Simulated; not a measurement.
# Ca2Ru2Tl2, HSE06: a self-consistent calculation at fixed positions

Program: an electronic-structure code (development build), plane waves with its own PAW datasets. The cell is a known structure type with other elements put in, at an estimated volume. It was generated, and needn't be a real material.

## Input

Lengths are in Å, energies in eV and positions fractional. Keys for the starting density, mixing and convergence are left out.

```yaml
crystal:
  lattice:
    - [4.769347, 0.0, 0.0]
    - [-2.384674, 4.130378, 0.0]
    - [0.0, 0.0, 7.815377]
  atoms:
    - { symbol: Ca, position: [0.0, 0.0, 0.247] }
    - { symbol: Ca, position: [0.0, 0.0, 0.747] }
    - { symbol: Ru, position: [0.3333, 0.6667, 0.0518] }
    - { symbol: Ru, position: [0.6666, 0.3333, 0.5518] }
    - { symbol: Tl, position: [0.3333, 0.6667, 0.467] }
    - { symbol: Tl, position: [0.6666, 0.3333, 0.967] }
kpoints:
  mp_grid: { grid: [3, 3, 1], shift: [0, 0, 0] }
magnetization:
  spin_polarized: false
scf:
  occupations: { method: fermi_dirac }
hamiltonian:
  pseudopotentials: { kind: paw }
  xc: hse06
basis:
  ecutwfc: 420
```

## Result

The hybrid ran on the mesh above. Its free energy and density were then corrected to a 4×4×3 mesh, by adding the change that a PBE run showed between the two meshes.

- Free energy: -38289.1505 eV per cell, -6381.5251 eV per atom (its zero depends on the PAW datasets)
- Valence electrons: 78
- k-points at the start of the run: 4
- Spin: not polarised

Electrons near each atom are the smooth valence density's integral over a sphere (radii in Å: Ca 1.40, Ru 1.40, Tl 1.40). The spheres may overlap, only waves up to 11 Å⁻¹ are summed, and the values aren't ionic charges.

| Atom | Electrons |
|---|---|
| Ca 1 | 8.38 |
| Ca 2 | 8.38 |
| Ru 3 | 14.93 |
| Ru 4 | 14.93 |
| Tl 5 | 11.37 |
| Tl 6 | 11.37 |

Long-wave Fourier components of the smooth valence density, as its integral over the cell times exp(-iG·r), in electrons:

| h k l | d, Å | Re | Im |
|---|---|---|---|
| 0 1 0 | 4.130 | -7.37 | 0.00 |
| 1 -1 0 | 4.130 | -7.38 | -0.01 |
| 1 0 0 | 4.130 | -7.38 | -0.01 |
| 0 0 2 | 3.908 | 21.3 | -7.87 |
| 0 1 1 | 3.652 | 9.27 | 4.47 |
| 0 1 -1 | 3.652 | -9.27 | 4.47 |
| 1 -1 1 | 3.652 | 9.26 | 4.48 |
| 1 -1 -1 | 3.652 | -9.27 | 4.47 |
| 1 0 1 | 3.652 | -9.26 | -4.48 |
| 1 0 -1 | 3.652 | 9.27 | -4.47 |
| 0 1 2 | 2.839 | -23.8 | 2.58 |
| 0 1 -2 | 2.839 | -23.8 | -2.58 |
| 1 0 2 | 2.839 | -23.8 | 2.57 |
| 1 0 -2 | 2.839 | -23.8 | -2.58 |

This state isn't known to be the ground state.
